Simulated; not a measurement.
# Nb2S6Pd2, PBEsol: a self-consistent calculation at fixed positions

Program: an electronic-structure code (development build), plane waves with its own PAW datasets. The cell is a known structure type with other elements put in, then strained and with its atoms displaced. It was generated, and needn't be a real material.

## Input

Lengths are in Å, energies in eV and positions fractional. Keys for the starting density, mixing and convergence are left out.

```yaml
crystal:
  lattice:
    - [3.349922, 0.000218, 0.000137]
    - [1.674508, -6.975751, 0.000384]
    - [-0.000315, 0.000347, -7.690508]
  atoms:
    - { symbol: Nb, position: [0.325526, 0.458988, 0.755985] }
    - { symbol: Nb, position: [0.740231, 0.501891, 0.237808] }
    - { symbol: S, position: [0.879905, 0.208612, 0.759009] }
    - { symbol: S, position: [0.070577, 0.778532, 0.265242] }
    - { symbol: Pd, position: [0.00486, 0.982242, 0.520134] }
    - { symbol: Pd, position: [0.007676, 0.999354, 0.99027] }
    - { symbol: S, position: [0.703425, 0.648299, 0.551695] }
    - { symbol: S, position: [0.278614, 0.325655, 0.06421] }
    - { symbol: S, position: [0.338427, 0.353991, 0.433918] }
    - { symbol: S, position: [0.662094, 0.665979, 0.918634] }
kpoints:
  mp_grid: { grid: [6, 3, 3], shift: [0.5, 0.0, 0.5] }
magnetization:
  spin_polarized: false
scf:
  occupations: { method: fermi_dirac }
  lower_state_search: "off"
hamiltonian:
  pseudopotentials: { kind: paw }
  xc: pbesol
basis:
  ecutwfc: 420
```

## Result

- Free energy: -28119.0989 eV per cell, -2811.9099 eV per atom (its zero depends on the PAW datasets)
- Energy extrapolated to zero smearing: -28118.9984 eV per cell
- Valence electrons: 98
- k-points at the start of the run: 27
- Spin: not polarised

Electrons near each atom are the smooth valence density's integral over a sphere (radii in Å: Nb 1.40, S 1.32, Pd 1.40). The spheres may overlap, only waves up to 11 Å⁻¹ are summed, and the values aren't ionic charges.

| Atom | Electrons |
|---|---|
| Nb 1 | 11.55 |
| Nb 2 | 11.50 |
| S 3 | 5.63 |
| S 4 | 5.35 |
| Pd 5 | 17.08 |
| Pd 6 | 17.11 |
| S 7 | 5.29 |
| S 8 | 5.47 |
| S 9 | 5.41 |
| S 10 | 5.34 |

Long-wave Fourier components of the smooth valence density, as its integral over the cell times exp(-iG·r), in electrons:

| h k l | d, Å | Re | Im |
|---|---|---|---|
| 0 0 1 | 7.691 | 0.84 | 3.23 |
| 0 1 0 | 6.976 | 1.85 | -0.82 |
| 0 1 -1 | 5.167 | -4.94 | -6.29 |
| 0 1 1 | 5.167 | 5.33 | 0.65 |
| 0 0 2 | 3.845 | 12.5 | -0.34 |
| 0 2 0 | 3.488 | 29.1 | 6.02 |
| 0 1 -2 | 3.368 | 34.3 | 4.41 |
| 0 1 2 | 3.367 | 32.9 | 1.61 |
| 1 0 0 | 3.257 | 21.1 | 0.49 |
| 1 1 0 | 3.257 | 24.3 | 0.75 |
| 0 2 -1 | 3.177 | -2.35 | -4.10 |
| 0 2 1 | 3.176 | 2.32 | -1.09 |
| 1 0 -1 | 2.999 | -5.96 | 0.66 |
| 1 1 -1 | 2.999 | 6.01 | -6.95 |

This state isn't known to be the ground state.
